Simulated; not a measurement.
# HoO6H6, r2SCAN: a self-consistent calculation at fixed positions

Program: an electronic-structure code (development build), plane waves with its own PAW datasets. The system is an isolated atom, molecule or cluster in a periodic box.

## Input

Lengths are in Å, energies in eV and positions fractional. Keys for the starting density, mixing and convergence are left out.

```yaml
crystal:
  lattice:
    - [15.954656, 0.0, 0.0]
    - [0.0, 15.954656, 0.0]
    - [0.0, 0.0, 15.954656]
  atoms:
    - { symbol: Ho, position: [0.5, 0.5, 0.5] }
    - { symbol: O, position: [0.665930069, 0.5, 0.5] }
    - { symbol: H, position: [0.691627897, 0.5, 0.555156312] }
    - { symbol: O, position: [0.5, 0.665930069, 0.5] }
    - { symbol: H, position: [0.5, 0.691627897, 0.555156312] }
    - { symbol: O, position: [0.334069931, 0.5, 0.5] }
    - { symbol: H, position: [0.308372103, 0.5, 0.555156312] }
    - { symbol: O, position: [0.5, 0.334069931, 0.5] }
    - { symbol: H, position: [0.5, 0.308372103, 0.555156312] }
    - { symbol: O, position: [0.5, 0.5, 0.665930069] }
    - { symbol: H, position: [0.5, 0.555156312, 0.691627897] }
    - { symbol: O, position: [0.5, 0.5, 0.334069931] }
    - { symbol: H, position: [0.5, 0.555156312, 0.308372103] }
kpoints:
  mp_grid: { grid: [1, 1, 1], shift: [0.0, 0.0, 0.0] }
magnetization:
  spin_polarized: false
scf:
  occupations: { method: cold, width: 0.0403 }
hamiltonian:
  pseudopotentials: { kind: paw }
  xc: r2scan
basis:
  ecutwfc: 500
```

## Result

- Free energy: -14825.4962 eV per cell, -1140.4228 eV per atom (its zero depends on the PAW datasets)
- Energy extrapolated to zero smearing: -14825.4913 eV per cell
- Valence electrons: 63
- k-points at the start of the run: 1 (the crystal's symmetry wasn't imposed)
- Spin: not polarised

Electrons near each atom are the smooth valence density's integral over a sphere (radii in Å: Ho 1.40, O 0.95, H 0.66). The spheres may overlap, only waves up to 11 Å⁻¹ are summed, and the values aren't ionic charges.

| Atom | Electrons |
|---|---|
| Ho 1 | 18.41 |
| O 2 | 5.63 |
| H 3 | 1.04 |
| O 4 | 5.63 |
| H 5 | 1.04 |
| O 6 | 5.62 |
| H 7 | 1.04 |
| O 8 | 5.62 |
| H 9 | 1.04 |
| O 10 | 5.65 |
| H 11 | 1.04 |
| O 12 | 5.63 |
| H 13 | 1.04 |

Long-wave Fourier components of the smooth valence density, as its integral over the cell times exp(-iG·r), in electrons:

| h k l | d, Å | Re | Im |
|---|---|---|---|
| 0 0 1 | 15.955 | -54.7 | 1.00 |
| 0 1 0 | 15.955 | -54.7 | 0.50 |
| 1 0 0 | 15.955 | -54.8 | 0.00 |
| 0 1 1 | 11.282 | 46.7 | -0.94 |
| 0 1 -1 | 11.282 | 46.8 | 0.49 |
| 1 0 1 | 11.282 | 46.8 | -0.71 |
| 1 0 -1 | 11.282 | 46.8 | 0.72 |
| 1 1 0 | 11.282 | 46.8 | -0.49 |
| 1 -1 0 | 11.282 | 46.8 | 0.49 |
| 1 1 1 | 9.211 | -39.1 | 0.65 |
| 1 1 -1 | 9.211 | -39.1 | -0.22 |
| 1 -1 1 | 9.211 | -39.1 | 0.22 |
| 1 -1 -1 | 9.211 | -39.1 | -0.65 |
| 0 0 2 | 7.977 | 38.2 | -1.76 |

This state isn't known to be the ground state.
